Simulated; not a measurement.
# Sr8Si4, PBEsol: a self-consistent calculation at fixed positions

Program: an electronic-structure code (development build), plane waves with its own PAW datasets. The cell is a known structure type with other elements put in, at an estimated volume. It was generated, and needn't be a real material.

## Input

Lengths are in Å, energies in eV and positions fractional. Keys for the starting density, mixing and convergence are left out.

```yaml
crystal:
  lattice:
    - [8.010454, 0.0, 0.0]
    - [0.0, 5.127987, 0.0]
    - [0.0, 0.0, 9.609493]
  atoms:
    - { symbol: Sr, position: [0.982, 0.25, 0.676] }
    - { symbol: Sr, position: [0.518, 0.75, 0.176] }
    - { symbol: Sr, position: [0.482, 0.25, 0.824] }
    - { symbol: Sr, position: [0.018, 0.75, 0.324] }
    - { symbol: Si, position: [0.248, 0.25, 0.102] }
    - { symbol: Si, position: [0.252, 0.75, 0.602] }
    - { symbol: Si, position: [0.748, 0.25, 0.398] }
    - { symbol: Si, position: [0.752, 0.75, 0.898] }
    - { symbol: Sr, position: [0.847, 0.25, 0.077] }
    - { symbol: Sr, position: [0.653, 0.75, 0.577] }
    - { symbol: Sr, position: [0.347, 0.25, 0.423] }
    - { symbol: Sr, position: [0.153, 0.75, 0.923] }
kpoints:
  mp_grid: { grid: [3, 4, 2], shift: [0.0, 0.0, 0.5] }
magnetization:
  spin_polarized: false
scf:
  occupations: { method: fermi_dirac }
  lower_state_search: "off"
hamiltonian:
  pseudopotentials: { kind: paw }
  xc: pbesol
basis:
  ecutwfc: 420
```

## Result

- Free energy: -30428.4011 eV per cell, -2535.7001 eV per atom (its zero depends on the PAW datasets)
- Energy extrapolated to zero smearing: -30428.3881 eV per cell
- Valence electrons: 96
- k-points at the start of the run: 6
- Spin: not polarised

Electrons near each atom are the smooth valence density's integral over a sphere (radii in Å: Sr 1.40, Si 1.40). The spheres may overlap, only waves up to 11 Å⁻¹ are summed, and the values aren't ionic charges.

| Atom | Electrons |
|---|---|
| Sr 1 | 8.01 |
| Sr 2 | 8.01 |
| Sr 3 | 8.01 |
| Sr 4 | 8.01 |
| Si 5 | 3.07 |
| Si 6 | 3.07 |
| Si 7 | 3.07 |
| Si 8 | 3.07 |
| Sr 9 | 8.08 |
| Sr 10 | 8.08 |
| Sr 11 | 8.08 |
| Sr 12 | 8.08 |

Long-wave Fourier components of the smooth valence density, as its integral over the cell times exp(-iG·r), in electrons:

| h k l | d, Å | Re | Im |
|---|---|---|---|
| 1 0 1 | 6.153 | 2.11 | 0.00 |
| 1 0 -1 | 6.153 | 2.11 | 0.00 |
| 0 0 2 | 4.805 | 2.30 | 0.00 |
| 0 1 1 | 4.524 | 5.42 | 0.00 |
| 0 1 -1 | 4.524 | -5.42 | 0.00 |
| 1 0 2 | 4.120 | 10.6 | 0.00 |
| 1 0 -2 | 4.120 | -10.6 | 0.00 |
| 2 0 0 | 4.005 | 6.84 | 0.00 |
| 1 1 1 | 3.939 | 9.65 | 0.00 |
| 1 1 -1 | 3.939 | 9.65 | 0.00 |
| 1 -1 1 | 3.939 | -9.65 | 0.00 |
| 1 -1 -1 | 3.939 | -9.65 | 0.00 |
| 2 0 1 | 3.697 | 5.30 | 0.00 |
| 2 0 -1 | 3.697 | -5.30 | 0.00 |

This state isn't known to be the ground state.
